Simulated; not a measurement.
# Cu2FeSnS4, PBE: a self-consistent calculation at fixed positions

Program: an electronic-structure code (development build), plane waves with its own PAW datasets. The cell is a slab in vacuum. It was generated, and needn't be a real material.

## Input

Lengths are in Å, energies in eV and positions fractional. Keys for the starting density, mixing and convergence are left out.

```yaml
crystal:
  lattice:
    - [5.181182, 0.0, 0.0]
    - [0.004802, 5.536561, 0.0]
    - [0.0, 0.0, 20.93088608]
  atoms:
    - { symbol: Cu, position: [0.956809, 0.418649, 0.46677855], spin: 1.0 }
    - { symbol: Cu, position: [0.394174, 0.956211, 0.46385234], spin: 1.0 }
    - { symbol: Fe, position: [0.441888, 0.455461, 0.59390157], spin: -4.0 }
    - { symbol: Sn, position: [0.98186, 0.921204, 0.59008432] }
    - { symbol: S, position: [0.686046, 0.67534, 0.41072879] }
    - { symbol: S, position: [0.705909, 0.261131, 0.5280973] }
    - { symbol: S, position: [0.163373, 0.15287, 0.40609843] }
    - { symbol: S, position: [0.211488, 0.718222, 0.52396281] }
kpoints:
  mp_grid: { grid: [4, 3, 1], shift: [0.5, 0.0, 0.0] }
magnetization:
  spin_polarized: true
scf:
  occupations: { method: fermi_dirac }
hamiltonian:
  pseudopotentials: { kind: paw }
  xc: pbe
efield:
  axis: 3
  dipole_correction: true
  amplitude: -0.053
basis:
  ecutwfc: 420
```

## Result

- Free energy: -27358.6729 eV per cell, -3419.8341 eV per atom (its zero depends on the PAW datasets)
- Energy extrapolated to zero smearing: -27358.5404 eV per cell
- Valence electrons: 92
- k-points at the start of the run: 6
- Spin: collinear
- Total spin moment of the cell: about -3.0 μB

Electrons near each atom are the smooth valence density's integral over a sphere (radii in Å: Cu 1.40, Fe 1.40, Sn 1.40, S 1.32). The spheres may overlap, only waves up to 11 Å⁻¹ are summed, and the values aren't ionic charges. The spin moments are the program's own, from other spheres that don't overlap.

| Atom | Electrons | Spin moment, μB |
|---|---|---|
| Cu 1 | 18.96 | 0.03 |
| Cu 2 | 19.03 | 0.03 |
| Fe 3 | 15.17 | -2.85 |
| Sn 4 | 12.35 | 0.00 |
| S 5 | 5.03 | 0.09 |
| S 6 | 5.54 | -0.03 |
| S 7 | 5.34 | 0.05 |
| S 8 | 5.79 | -0.01 |

Long-wave Fourier components of the smooth valence density, as the integral over the cell of the density times exp(-iG·r), in electrons:

| h k l | d, Å | Re | Im |
|---|---|---|---|
| 0 0 1 | 20.931 | -83.2 | 3.46 |
| 0 0 2 | 10.465 | 60.1 | -3.90 |
| 0 0 3 | 6.977 | -31.4 | -0.32 |
| 0 1 0 | 5.537 | -2.54 | -1.96 |
| 0 1 1 | 5.353 | 0.89 | -1.15 |
| 0 1 -1 | 5.353 | 3.31 | 5.33 |
| 0 0 4 | 5.233 | 6.06 | 8.82 |
| 1 0 0 | 5.181 | 1.63 | -9.33 |
| 1 0 1 | 5.029 | -1.29 | 6.50 |
| 1 0 -1 | 5.029 | -2.42 | 10.5 |
| 0 1 2 | 4.894 | 1.19 | 3.08 |
| 0 1 -2 | 4.894 | -2.99 | -7.85 |
| 1 0 2 | 4.643 | 1.93 | -2.92 |
| 1 0 -2 | 4.643 | 3.08 | -9.69 |

This state isn't known to be the ground state.
